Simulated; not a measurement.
# C4La2B4, r2SCAN: a self-consistent calculation at fixed positions

Program: an electronic-structure code (development build), plane waves with its own PAW datasets. The cell matches entry 2107218 of the Crystallography Open Database, at 1.024 times its volume per atom.

## Input

Lengths are in Å, energies in eV and positions fractional. Keys for the starting density, mixing and convergence are left out.

```yaml
crystal:
  lattice:
    - [3.852712, 0.0, 0.0]
    - [0.0, 3.852712, 0.0]
    - [0.0, 0.0, 7.98779]
  atoms:
    - { symbol: C, position: [0.173, 0.5, 0.25] }
    - { symbol: C, position: [0.5, 0.827, 0.75] }
    - { symbol: C, position: [0.827, 0.5, 0.25] }
    - { symbol: C, position: [0.5, 0.173, 0.75] }
    - { symbol: La, position: [0.0, 0.0, 0.0] }
    - { symbol: La, position: [0.0, 0.0, 0.5] }
    - { symbol: B, position: [0.5, 0.226, 0.25] }
    - { symbol: B, position: [0.226, 0.5, 0.75] }
    - { symbol: B, position: [0.5, 0.774, 0.25] }
    - { symbol: B, position: [0.774, 0.5, 0.75] }
kpoints:
  mp_grid: { grid: [5, 5, 3], shift: [0.0, 0.0, 0.5] }
magnetization:
  spin_polarized: false
scf:
  occupations: { method: fermi_dirac }
  lower_state_search: "off"
hamiltonian:
  pseudopotentials: { kind: paw }
  xc: r2scan
basis:
  ecutwfc: 500
```

## Result

- Free energy: -14165.6537 eV per cell, -1416.5654 eV per atom (its zero depends on the PAW datasets)
- Energy extrapolated to zero smearing: -14165.6166 eV per cell
- Valence electrons: 50
- k-points at the start of the run: 12
- Spin: not polarised

Electrons near each atom are the smooth valence density's integral over a sphere (radii in Å: C 1.06, La 1.40, B 1.15). The spheres may overlap, only waves up to 11 Å⁻¹ are summed, and the values aren't ionic charges.

| Atom | Electrons |
|---|---|
| C 1 | 4.54 |
| C 2 | 4.54 |
| C 3 | 4.54 |
| C 4 | 4.54 |
| La 5 | 8.27 |
| La 6 | 8.27 |
| B 7 | 3.43 |
| B 8 | 3.43 |
| B 9 | 3.43 |
| B 10 | 3.43 |

Long-wave Fourier components of the smooth valence density, as the integral over the cell of the density times exp(-iG·r), in electrons:

| h k l | d, Å | Re | Im |
|---|---|---|---|
| 0 0 2 | 3.994 | -7.82 | 0.00 |
| 0 1 0 | 3.853 | 5.10 | 0.00 |
| 1 0 0 | 3.853 | 5.10 | 0.00 |
| 0 1 1 | 3.470 | 0.00 | 3.80 |
| 0 1 -1 | 3.470 | 0.00 | -3.80 |
| 1 0 1 | 3.470 | 0.00 | -3.80 |
| 1 0 -1 | 3.470 | 0.00 | 3.80 |
| 0 1 2 | 2.773 | 11.3 | 0.00 |
| 0 1 -2 | 2.773 | 11.3 | 0.00 |
| 1 0 2 | 2.773 | 11.3 | 0.00 |
| 1 0 -2 | 2.773 | 11.3 | 0.00 |
| 1 1 0 | 2.724 | 1.67 | 0.00 |
| 1 -1 0 | 2.724 | 1.67 | 0.00 |
| 1 1 2 | 2.251 | 7.84 | 0.00 |

This state isn't known to be the ground state.
